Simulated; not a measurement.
# P2K3O8, a composed functional: a self-consistent calculation at fixed positions

Program: an electronic-structure code (development build), plane waves with its own PAW datasets. The cell is a known structure type with other elements put in, then strained and with its atoms displaced. It was generated, and needn't be a real material.

## Input

Lengths are in Å, energies in eV and positions fractional. Keys for the starting density, mixing and convergence are left out.

```yaml
crystal:
  lattice:
    - [5.551941, 0.002429, 0.007596]
    - [-2.773867, 4.814522, -0.018452]
    - [-2.765781, 1.582895, 6.85665]
  atoms:
    - { symbol: P, position: [0.415442, 0.594443, 0.228929] }
    - { symbol: P, position: [0.568061, 0.390016, 0.785175] }
    - { symbol: K, position: [0.0334, 0.003371, 0.988266] }
    - { symbol: K, position: [0.214179, 0.773074, 0.614303] }
    - { symbol: K, position: [0.779392, 0.210439, 0.350765] }
    - { symbol: O, position: [0.332169, 0.671454, 0.002093] }
    - { symbol: O, position: [0.64958, 0.343138, 0.994287] }
    - { symbol: O, position: [0.310713, 0.711224, 0.31451] }
    - { symbol: O, position: [0.261797, 0.266221, 0.297136] }
    - { symbol: O, position: [0.716864, 0.696709, 0.309085] }
    - { symbol: O, position: [0.699261, 0.299374, 0.717078] }
    - { symbol: O, position: [0.267653, 0.289337, 0.728197] }
    - { symbol: O, position: [0.752077, 0.76278, 0.697004] }
kpoints:
  mp_grid: { grid: [4, 4, 3], shift: [0.5, 0.5, 0.5] }
magnetization:
  spin_polarized: false
scf:
  occupations: { method: fermi_dirac }
  lower_state_search: "off"
hamiltonian:
  pseudopotentials: { kind: paw }
  xc: { exchange: r2scan, correlation: pbe }
basis:
  ecutwfc: 500
```

## Result

- Free energy: -10696.2853 eV per cell, -822.7912 eV per atom (its zero depends on the PAW datasets)
- Energy extrapolated to zero smearing: -10696.0090 eV per cell
- Valence electrons: 85
- k-points at the start of the run: 24
- Spin: not polarised

Electrons near each atom are the smooth valence density's integral over a sphere (radii in Å: P 1.39, K 1.40, O 0.95). The spheres may overlap, only waves up to 11 Å⁻¹ are summed, and the values aren't ionic charges.

| Atom | Electrons |
|---|---|
| P 1 | 10.69 |
| P 2 | 11.15 |
| K 3 | 7.90 |
| K 4 | 7.87 |
| K 5 | 7.89 |
| O 6 | 5.77 |
| O 7 | 5.95 |
| O 8 | 5.93 |
| O 9 | 5.80 |
| O 10 | 5.96 |
| O 11 | 6.04 |
| O 12 | 6.02 |
| O 13 | 5.56 |

Long-wave Fourier components of the smooth valence density, as its integral over the cell times exp(-iG·r), in electrons:

| h k l | d, Å | Re | Im |
|---|---|---|---|
| 0 0 1 | 6.865 | 0.25 | 0.11 |
| 0 1 0 | 4.696 | -6.97 | -0.08 |
| 1 0 0 | 4.685 | -7.37 | -1.96 |
| 1 -1 -1 | 4.677 | -6.51 | -3.68 |
| 1 -1 0 | 4.366 | 4.60 | -0.83 |
| 1 0 -1 | 4.361 | 2.28 | -2.42 |
| 0 1 1 | 4.352 | 3.90 | -2.76 |
| 0 1 -1 | 3.528 | -3.05 | -3.83 |
| 1 0 1 | 3.514 | -2.75 | 0.30 |
| 1 -1 -2 | 3.505 | -4.32 | -4.21 |
| 0 0 2 | 3.433 | -13.3 | 4.49 |
| 1 -1 1 | 3.137 | 15.1 | -1.11 |
| 1 0 -2 | 3.130 | 11.4 | -1.81 |
| 0 1 2 | 3.121 | 14.2 | 4.16 |

This state isn't known to be the ground state.
